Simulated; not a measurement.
# BiSe6Cs2Ag, PBE with spin-orbit coupling: a self-consistent calculation at fixed positions

Program: an electronic-structure code (development build), plane waves with its own PAW datasets. The cell is a crystal's, with a point defect. It was generated, and needn't be a real material.

## Input

Lengths are in Å, energies in eV and positions fractional. Keys for the starting density, mixing and convergence are left out.

```yaml
crystal:
  lattice:
    - [-0.10279, 5.612667, 5.431853]
    - [5.222687, 0.157141, 5.171922]
    - [5.363032, 5.493081, 0.016796]
  atoms:
    - { symbol: Bi, position: [0.022155, 0.968373, 0.002922] }
    - { symbol: Se, position: [0.477821, 0.524783, 0.50061] }
    - { symbol: Cs, position: [0.771092, 0.751259, 0.732006] }
    - { symbol: Cs, position: [0.2311, 0.260371, 0.217297] }
    - { symbol: Se, position: [0.717535, 0.71078, 0.264384] }
    - { symbol: Se, position: [0.229523, 0.28162, 0.75483] }
    - { symbol: Se, position: [0.26825, 0.779845, 0.698077] }
    - { symbol: Se, position: [0.765387, 0.228438, 0.222335] }
    - { symbol: Se, position: [0.726888, 0.243644, 0.737965] }
    - { symbol: Ag, position: [0.260358, 0.752142, 0.243363] }
kpoints:
  mp_grid: { grid: [3, 3, 3], shift: [0.0, 0.0, 0.5] }
magnetization:
  noncollinear: true
  spin_orbit: true
scf:
  occupations: { method: fermi_dirac }
hamiltonian:
  pseudopotentials: { kind: paw_fr }
  xc: pbe
basis:
  ecutwfc: 420
```

## Result

- Free energy: -64197.5915 eV per cell, -6419.7592 eV per atom (its zero depends on the PAW datasets)
- Energy extrapolated to zero smearing: -64197.4583 eV per cell
- Valence electrons: 148
- k-points at the start of the run: 14
- Spin: spinor wavefunctions, with every site's spin moment under 0.01 μB

Electrons near each atom are the smooth valence density's integral over a sphere (radii in Å: Bi 1.40, Se 1.40, Cs 1.40, Ag 1.40). The spheres may overlap, only waves up to 11 Å⁻¹ are summed, and the values aren't ionic charges.

| Atom | Electrons |
|---|---|
| Bi 1 | 12.93 |
| Se 2 | 15.11 |
| Cs 3 | 6.70 |
| Cs 4 | 6.70 |
| Se 5 | 15.01 |
| Se 6 | 14.93 |
| Se 7 | 14.99 |
| Se 8 | 14.90 |
| Se 9 | 14.80 |
| Ag 10 | 18.02 |

Long-wave Fourier components of the smooth valence density, as its integral over the cell times exp(-iG·r), in electrons:

| h k l | d, Å | Re | Im |
|---|---|---|---|
| 1 0 0 | 6.386 | -4.56 | -6.56 |
| 1 1 1 | 6.219 | -11.9 | -3.03 |
| 0 0 1 | 6.201 | -4.54 | -3.08 |
| 0 1 0 | 5.983 | -3.14 | 6.81 |
| 1 0 1 | 5.469 | 38.9 | 2.46 |
| 0 1 1 | 5.340 | 43.6 | -6.72 |
| 1 1 0 | 5.284 | 44.2 | -6.42 |
| 2 1 1 | 3.902 | 6.31 | -8.84 |
| 1 0 -1 | 3.845 | 9.96 | 1.48 |
| 1 1 2 | 3.837 | 5.05 | -9.21 |
| 1 -1 0 | 3.804 | 2.22 | 5.43 |
| 0 1 -1 | 3.706 | 2.09 | -8.61 |
| 1 2 1 | 3.673 | 9.94 | -1.86 |
| 2 0 1 | 3.335 | 0.90 | -3.71 |

This state isn't known to be the ground state.
